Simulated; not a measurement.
# BaSnAg2Se4, HSE06: a self-consistent calculation at fixed positions

Program: an electronic-structure code (development build), plane waves with its own PAW datasets. The cell is a known structure type with other elements put in, at an estimated volume. It was generated, and needn't be a real material.

## Input

Lengths are in Å, energies in eV and positions fractional. Keys for the starting density, mixing and convergence are left out.

```yaml
crystal:
  lattice:
    - [-3.73184, 4.250223, 3.588891]
    - [3.73184, -4.250223, 3.588891]
    - [3.73184, 4.250223, -3.588891]
  atoms:
    - { symbol: Ba, position: [0.0, 0.0, 0.0] }
    - { symbol: Sn, position: [0.5, 0.0, 0.5] }
    - { symbol: Ag, position: [0.2041, 0.5, 0.7041] }
    - { symbol: Ag, position: [0.7959, 0.5, 0.2959] }
    - { symbol: Se, position: [0.5335, 0.3959, 0.5262] }
    - { symbol: Se, position: [0.8697, 0.0073, 0.4738] }
    - { symbol: Se, position: [0.4665, 0.9927, 0.8624] }
    - { symbol: Se, position: [0.1303, 0.6041, 0.1376] }
kpoints:
  mp_grid: { grid: [2, 2, 2], shift: [0, 0, 0] }
magnetization:
  spin_polarized: false
scf:
  occupations: { method: fermi_dirac, width: 0.012 }
hamiltonian:
  pseudopotentials: { kind: paw }
  xc: hse06
basis:
  ecutwfc: 420
```

## Result

The hybrid ran on the mesh above. Its free energy and density were then corrected to a 4×4×3 mesh, by adding the change that a PBE run showed between the two meshes.

- Free energy: -49059.1857 eV per cell, -6132.3982 eV per atom (its zero depends on the PAW datasets)
- Valence electrons: 126
- k-points at the start of the run: 5
- Spin: not polarised

Electrons near each atom are the smooth valence density's integral over a sphere (radii in Å: Ba 1.40, Sn 1.40, Ag 1.40, Se 1.40). The spheres may overlap, only waves up to 11 Å⁻¹ are summed, and the values aren't ionic charges.

| Atom | Electrons |
|---|---|
| Ba 1 | 7.28 |
| Sn 2 | 12.37 |
| Ag 3 | 18.00 |
| Ag 4 | 18.00 |
| Se 5 | 15.08 |
| Se 6 | 15.08 |
| Se 7 | 15.08 |
| Se 8 | 15.08 |

Long-wave Fourier components of the smooth valence density, as its integral over the cell times exp(-iG·r), in electrons:

| h k l | d, Å | Re | Im |
|---|---|---|---|
| 0 0 1 | 5.609 | -23.7 | 0.00 |
| 1 -1 0 | 5.609 | -23.7 | 0.00 |
| 0 1 -1 | 5.484 | -3.49 | 0.00 |
| 1 0 0 | 5.484 | -3.49 | 0.00 |
| 0 1 0 | 5.174 | -9.33 | 0.00 |
| 1 0 -1 | 5.174 | -9.33 | 0.00 |
| 1 -1 1 | 4.250 | -36.8 | 0.00 |
| 1 -1 -1 | 3.732 | 5.32 | 0.00 |
| 1 1 -1 | 3.589 | 2.27 | 0.00 |
| 0 1 -2 | 3.284 | 32.7 | -35.5 |
| 1 0 1 | 3.284 | 32.7 | -35.5 |
| 1 -2 1 | 3.284 | 32.7 | -35.5 |
| 2 -1 0 | 3.284 | 32.7 | 35.5 |
| 0 1 1 | 3.085 | 7.68 | 23.9 |

This state isn't known to be the ground state.
